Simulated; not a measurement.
# Sb2Se4Ni4, PBE: a self-consistent calculation at fixed positions

Program: an electronic-structure code (development build), plane waves with its own PAW datasets. The cell is a known structure type with other elements put in, then strained and with its atoms displaced. It was generated, and needn't be a real material.

## Input

Lengths are in Å, energies in eV and positions fractional. Keys for the starting density, mixing and convergence are left out.

```yaml
crystal:
  lattice:
    - [3.618559, 0.00315, -0.000814]
    - [-1.806551, 3.132933, -0.001735]
    - [-0.00326, -0.009907, 14.462432]
  atoms:
    - { symbol: Sb, position: [0.35989, 0.681747, 0.248789] }
    - { symbol: Sb, position: [0.640964, 0.284076, 0.746231] }
    - { symbol: Se, position: [0.391165, 0.642712, 0.582109] }
    - { symbol: Se, position: [0.696986, 0.320217, 0.091586] }
    - { symbol: Se, position: [0.40614, 0.695963, 0.907396] }
    - { symbol: Se, position: [0.672784, 0.36768, 0.423351] }
    - { symbol: Ni, position: [0.963539, 0.967552, 0.173529] }
    - { symbol: Ni, position: [0.944393, 0.974294, 0.668118] }
    - { symbol: Ni, position: [0.030846, 0.999182, 0.325282] }
    - { symbol: Ni, position: [0.013581, 0.002706, 0.847783] }
kpoints:
  mp_grid: { grid: [6, 6, 2], shift: [0.0, 0.5, 0.0] }
magnetization:
  spin_polarized: false
scf:
  occupations: { method: fermi_dirac }
  lower_state_search: "off"
hamiltonian:
  pseudopotentials: { kind: paw }
  xc: pbe
basis:
  ecutwfc: 420
```

## Result

- Free energy: -58203.3380 eV per cell, -5820.3338 eV per atom (its zero depends on the PAW datasets)
- Energy extrapolated to zero smearing: -58203.2603 eV per cell
- Valence electrons: 166
- k-points at the start of the run: 36
- Spin: not polarised

Electrons near each atom are the smooth valence density's integral over a sphere (radii in Å: Sb 1.40, Se 1.40, Ni 1.38). The spheres may overlap, only waves up to 11 Å⁻¹ are summed, and the values aren't ionic charges.

| Atom | Electrons |
|---|---|
| Sb 1 | 13.75 |
| Sb 2 | 13.53 |
| Se 3 | 15.15 |
| Se 4 | 15.11 |
| Se 5 | 15.33 |
| Se 6 | 14.97 |
| Ni 7 | 18.68 |
| Ni 8 | 18.50 |
| Ni 9 | 18.40 |
| Ni 10 | 18.46 |

Long-wave Fourier components of the smooth valence density, as its integral over the cell times exp(-iG·r), in electrons:

| h k l | d, Å | Re | Im |
|---|---|---|---|
| 0 0 1 | 14.462 | 0.10 | -1.04 |
| 0 0 2 | 7.231 | -33.0 | 0.00 |
| 0 0 3 | 4.821 | -5.32 | 8.43 |
| 0 0 4 | 3.616 | -33.9 | 5.33 |
| 1 0 0 | 3.136 | 15.8 | 11.3 |
| 0 1 0 | 3.135 | 26.6 | 5.20 |
| 1 -1 0 | 3.132 | 30.8 | 4.02 |
| 1 0 -1 | 3.066 | 2.68 | 6.77 |
| 1 0 1 | 3.064 | 3.26 | -5.82 |
| 0 1 -1 | 3.064 | 8.06 | -0.92 |
| 0 1 1 | 3.062 | 5.44 | 1.63 |
| 1 -1 1 | 3.061 | -12.6 | 3.42 |
| 1 -1 -1 | 3.061 | 4.89 | 0.33 |
| 0 0 5 | 2.893 | -11.0 | -7.09 |

This state isn't known to be the ground state.
